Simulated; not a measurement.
# Sn2Y2N2, r2SCAN: a self-consistent calculation at fixed positions

Program: an electronic-structure code (development build), plane waves with its own PAW datasets. The cell is a known structure type with other elements put in, then strained and with its atoms displaced. It was generated, and needn't be a real material.

## Input

Lengths are in Å, energies in eV and positions fractional. Keys for the starting density, mixing and convergence are left out.

```yaml
crystal:
  lattice:
    - [1.68131, 3.01374, -0.017786]
    - [-1.695432, 3.021894, -0.02301]
    - [0.017082, -0.077027, 11.110612]
  atoms:
    - { symbol: Sn, position: [0.97739, 0.997689, 0.005271] }
    - { symbol: Sn, position: [0.002455, 0.996188, 0.504475] }
    - { symbol: "Y", position: [0.338951, 0.310322, 0.247528] }
    - { symbol: "Y", position: [0.675643, 0.662943, 0.753032] }
    - { symbol: "N", position: [0.647488, 0.661678, 0.092964] }
    - { symbol: "N", position: [0.334014, 0.344231, 0.592341] }
kpoints:
  mp_grid: { grid: [6, 6, 2], shift: [0.0, 0.0, 0.5] }
magnetization:
  spin_polarized: false
scf:
  occupations: { method: fermi_dirac }
  lower_state_search: "off"
hamiltonian:
  pseudopotentials: { kind: paw }
  xc: r2scan
basis:
  ecutwfc: 500
```

## Result

- Free energy: -20567.5221 eV per cell, -3427.9203 eV per atom (its zero depends on the PAW datasets)
- Energy extrapolated to zero smearing: -20567.4645 eV per cell
- Valence electrons: 60
- k-points at the start of the run: 36
- Spin: not polarised

Electrons near each atom are the smooth valence density's integral over a sphere (radii in Å: Sn 1.40, Y 1.40, N 1.02). The spheres may overlap, only waves up to 11 Å⁻¹ are summed, and the values aren't ionic charges.

| Atom | Electrons |
|---|---|
| Sn 1 | 12.37 |
| Sn 2 | 12.35 |
| Y 3 | 8.93 |
| Y 4 | 8.91 |
| N 5 | 4.87 |
| N 6 | 4.86 |

Long-wave Fourier components of the smooth valence density, as its integral over the cell times exp(-iG·r), in electrons:

| h k l | d, Å | Re | Im |
|---|---|---|---|
| 0 0 1 | 11.110 | 0.34 | -0.08 |
| 0 0 2 | 5.555 | 9.60 | -9.46 |
| 0 0 3 | 3.703 | -0.75 | -0.13 |
| 1 1 0 | 3.018 | 7.70 | 1.02 |
| 0 1 0 | 2.953 | 7.91 | -0.01 |
| 1 0 0 | 2.941 | 7.28 | 1.01 |
| 1 1 -1 | 2.922 | -4.90 | -4.10 |
| 1 1 1 | 2.902 | 4.87 | -3.78 |
| 0 1 -1 | 2.860 | 5.63 | 5.38 |
| 0 1 1 | 2.847 | -5.54 | 3.70 |
| 1 0 -1 | 2.846 | 4.91 | 5.24 |
| 1 0 1 | 2.840 | -5.75 | 6.31 |
| 0 0 4 | 2.777 | 20.1 | -6.31 |
| 1 1 -2 | 2.667 | 18.3 | -0.11 |

This state isn't known to be the ground state.
